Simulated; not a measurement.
# Ir4Li4Sn15Ge, r2SCAN: a self-consistent calculation at fixed positions

Program: an electronic-structure code (development build), plane waves with its own PAW datasets. The cell is a crystal's, with a point defect. It was generated, and needn't be a real material.

## Input

Lengths are in Å, energies in eV and positions fractional. Keys for the starting density, mixing and convergence are left out.

```yaml
crystal:
  lattice:
    - [-3.509662, 3.375031, 5.775871]
    - [6.490306, -0.22591, -0.176079]
    - [3.057842, 10.296501, -6.137913]
  atoms:
    - { symbol: Ir, position: [0.37462, 0.274152, 0.873288] }
    - { symbol: Ir, position: [0.856086, 0.23757, 0.381869] }
    - { symbol: Ir, position: [0.129647, 0.753067, 0.628042] }
    - { symbol: Ir, position: [0.618135, 0.750433, 0.133053] }
    - { symbol: Li, position: [0.00483, 0.988438, 0.008126] }
    - { symbol: Li, position: [0.500738, 0.993032, 0.506207] }
    - { symbol: Li, position: [0.23082, 0.47275, 0.241301] }
    - { symbol: Li, position: [0.755286, 0.493994, 0.749413] }
    - { symbol: Sn, position: [0.237848, 0.539969, 0.494436] }
    - { symbol: Sn, position: [0.710664, 0.520009, 0.98769] }
    - { symbol: Sn, position: [0.135667, 0.029134, 0.403855] }
    - { symbol: Sn, position: [0.62336, 0.018193, 0.891688] }
    - { symbol: Sn, position: [0.40278, 0.215138, 0.640768] }
    - { symbol: Sn, position: [0.880249, 0.201805, 0.14696] }
    - { symbol: Sn, position: [0.459832, 0.710659, 0.740892] }
    - { symbol: Sn, position: [0.962015, 0.704146, 0.243825] }
    - { symbol: Sn, position: [0.036617, 0.285184, 0.768242] }
    - { symbol: Sn, position: [0.536351, 0.297741, 0.267307] }
    - { symbol: Sn, position: [0.110292, 0.795813, 0.85096] }
    - { symbol: Sn, position: [0.631138, 0.796105, 0.356356] }
    - { symbol: Ge, position: [0.381237, 0.971154, 0.116396] }
    - { symbol: Sn, position: [0.865263, 0.980245, 0.613517] }
    - { symbol: Sn, position: [0.277851, 0.480612, 0.007592] }
    - { symbol: Sn, position: [0.779792, 0.473683, 0.514278] }
kpoints:
  mp_grid: { grid: [3, 3, 2], shift: [0.0, 0.5, 0.0] }
magnetization:
  spin_polarized: false
scf:
  occupations: { method: fermi_dirac, width: 0.1051 }
  lower_state_search: "off"
hamiltonian:
  pseudopotentials: { kind: paw }
  xc: r2scan
basis:
  ecutwfc: 500
```

## Result

- Free energy: -143502.1466 eV per cell, -5979.2561 eV per atom (its zero depends on the PAW datasets)
- Energy extrapolated to zero smearing: -143502.0246 eV per cell
- Valence electrons: 304
- k-points at the start of the run: 10
- Spin: not polarised

Electrons near each atom are the smooth valence density's integral over a sphere (radii in Å: Ir 1.40, Li 1.40, Sn 1.40, Ge 1.40). The spheres may overlap, only waves up to 11 Å⁻¹ are summed, and the values aren't ionic charges.

| Atom | Electrons |
|---|---|
| Ir 1 | 16.00 |
| Ir 2 | 15.98 |
| Ir 3 | 15.98 |
| Ir 4 | 15.96 |
| Li 5 | 2.74 |
| Li 6 | 2.92 |
| Li 7 | 2.75 |
| Li 8 | 2.81 |
| Sn 9 | 12.24 |
| Sn 10 | 12.25 |
| Sn 11 | 12.21 |
| Sn 12 | 12.21 |
| Sn 13 | 12.28 |
| Sn 14 | 12.28 |
| Sn 15 | 12.33 |
| Sn 16 | 12.23 |
| Sn 17 | 12.29 |
| Sn 18 | 12.25 |
| Sn 19 | 12.24 |
| Sn 20 | 12.31 |
| Ge 21 | 12.66 |
| Sn 22 | 12.23 |
| Sn 23 | 12.27 |
| Sn 24 | 12.30 |

Long-wave Fourier components of the smooth valence density, as its integral over the cell times exp(-iG·r), in electrons:

| h k l | d, Å | Re | Im |
|---|---|---|---|
| 0 0 1 | 12.035 | -2.43 | 1.83 |
| 1 0 0 | 6.540 | -5.50 | 2.14 |
| 0 0 2 | 6.017 | -2.90 | 0.06 |
| 1 -1 0 | 5.856 | -0.39 | 2.25 |
| 1 -1 -1 | 5.784 | 4.28 | 2.92 |
| 1 0 -1 | 5.765 | -67.6 | -4.26 |
| 1 0 1 | 5.728 | 4.86 | -0.14 |
| 0 1 0 | 5.513 | 0.54 | 1.02 |
| 0 1 1 | 5.437 | -2.10 | -1.82 |
| 1 -1 1 | 4.866 | 12.5 | 4.44 |
| 1 -1 -2 | 4.744 | -0.69 | -5.38 |
| 0 1 -1 | 4.674 | -2.87 | 2.97 |
| 0 1 2 | 4.537 | 9.57 | -5.19 |
| 1 0 -2 | 4.446 | 1.17 | -3.23 |

This state isn't known to be the ground state.
